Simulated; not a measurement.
# MnF6MoBa2, r2SCAN +U: a self-consistent calculation at fixed positions

Program: an electronic-structure code (development build), plane waves with its own PAW datasets. The cell is a known structure type with other elements put in, then strained and with its atoms displaced. It was generated, and needn't be a real material.

## Input

Lengths are in Å, energies in eV and positions fractional. Keys for the starting density, mixing and convergence are left out.

```yaml
crystal:
  lattice:
    - [-0.083963, 4.30529, 4.198554]
    - [4.030114, 0.055619, 4.058972]
    - [4.173569, 4.309163, -0.087836]
  atoms:
    - { symbol: Mn, position: [0.004954, 0.98168, 0.999756], spin: 4.5 }
    - { symbol: F, position: [0.742836, 0.26436, 0.267717] }
    - { symbol: F, position: [0.285176, 0.734821, 0.265339] }
    - { symbol: F, position: [0.245681, 0.753489, 0.734015] }
    - { symbol: F, position: [0.73279, 0.271289, 0.725393] }
    - { symbol: F, position: [0.26576, 0.266666, 0.728815] }
    - { symbol: F, position: [0.736546, 0.741977, 0.268298] }
    - { symbol: Mo, position: [0.489618, 0.514923, 0.501077], spin: 2.0 }
    - { symbol: Ba, position: [0.244929, 0.268248, 0.247524] }
    - { symbol: Ba, position: [0.739595, 0.747466, 0.769585] }
kpoints:
  mp_grid: { grid: [4, 4, 4], shift: [0.5, 0.0, 0.5] }
magnetization:
  spin_polarized: true
scf:
  occupations: { method: fermi_dirac }
hamiltonian:
  pseudopotentials: { kind: paw }
  xc: r2scan
  hubbard:
    projectors: all-electron-ortho-atomic
    sites:
      - { species: Mn, l: d, u_eff: 4.8 }
      - { species: Mo, l: d, u_eff: 3.66 }
    double_counting: amf
basis:
  ecutwfc: 500
```

## Result

- Free energy: -25669.9055 eV per cell, -2566.9906 eV per atom (its zero depends on the PAW datasets)
- Energy extrapolated to zero smearing: -25669.8598 eV per cell
- Valence electrons: 91
- k-points at the start of the run: 32
- Spin: collinear
- Total spin moment of the cell: about 0.0 μB

Electrons near each atom are the smooth valence density's integral over a sphere (radii in Å: Mn 1.40, F 0.96, Mo 1.40, Ba 1.40). The spheres may overlap, only waves up to 11 Å⁻¹ are summed, and the values aren't ionic charges. The spin moments are the program's own, from other spheres that don't overlap.

| Atom | Electrons | Spin moment, μB |
|---|---|---|
| Mn 1 | 14.29 | -0.01 |
| F 2 | 6.79 | -0.01 |
| F 3 | 6.84 | 0.01 |
| F 4 | 6.83 | -0.01 |
| F 5 | 6.79 | 0.00 |
| F 6 | 6.81 | 0.00 |
| F 7 | 6.81 | 0.00 |
| Mo 8 | 13.68 | 0.01 |
| Ba 9 | 7.38 | 0.00 |
| Ba 10 | 7.37 | 0.00 |

Long-wave Fourier components of the smooth valence density, as its integral over the cell times exp(-iG·r), in electrons:

| h k l | d, Å | Re | Im |
|---|---|---|---|
| 0 0 1 | 4.939 | -1.76 | 0.00 |
| 1 0 0 | 4.932 | -1.70 | -0.99 |
| 1 1 1 | 4.797 | -2.40 | 1.64 |
| 0 1 0 | 4.714 | -1.70 | 2.57 |
| 1 0 1 | 4.279 | 24.4 | 1.01 |
| 1 1 0 | 4.168 | 24.0 | -0.02 |
| 0 1 1 | 4.139 | 23.9 | 2.19 |
| 1 0 -1 | 3.021 | 14.5 | -0.30 |
| 2 1 1 | 3.005 | 15.0 | 2.30 |
| 1 1 2 | 2.997 | 14.9 | 0.18 |
| 0 1 -1 | 2.967 | 14.3 | 0.91 |
| 1 -1 0 | 2.953 | 14.0 | -0.06 |
| 1 2 1 | 2.860 | 13.0 | 1.19 |
| 1 0 2 | 2.581 | 2.82 | -0.66 |

A later search on this cell and these settings reached a state 4.1 meV per atom lower, so the state above isn't the ground state.
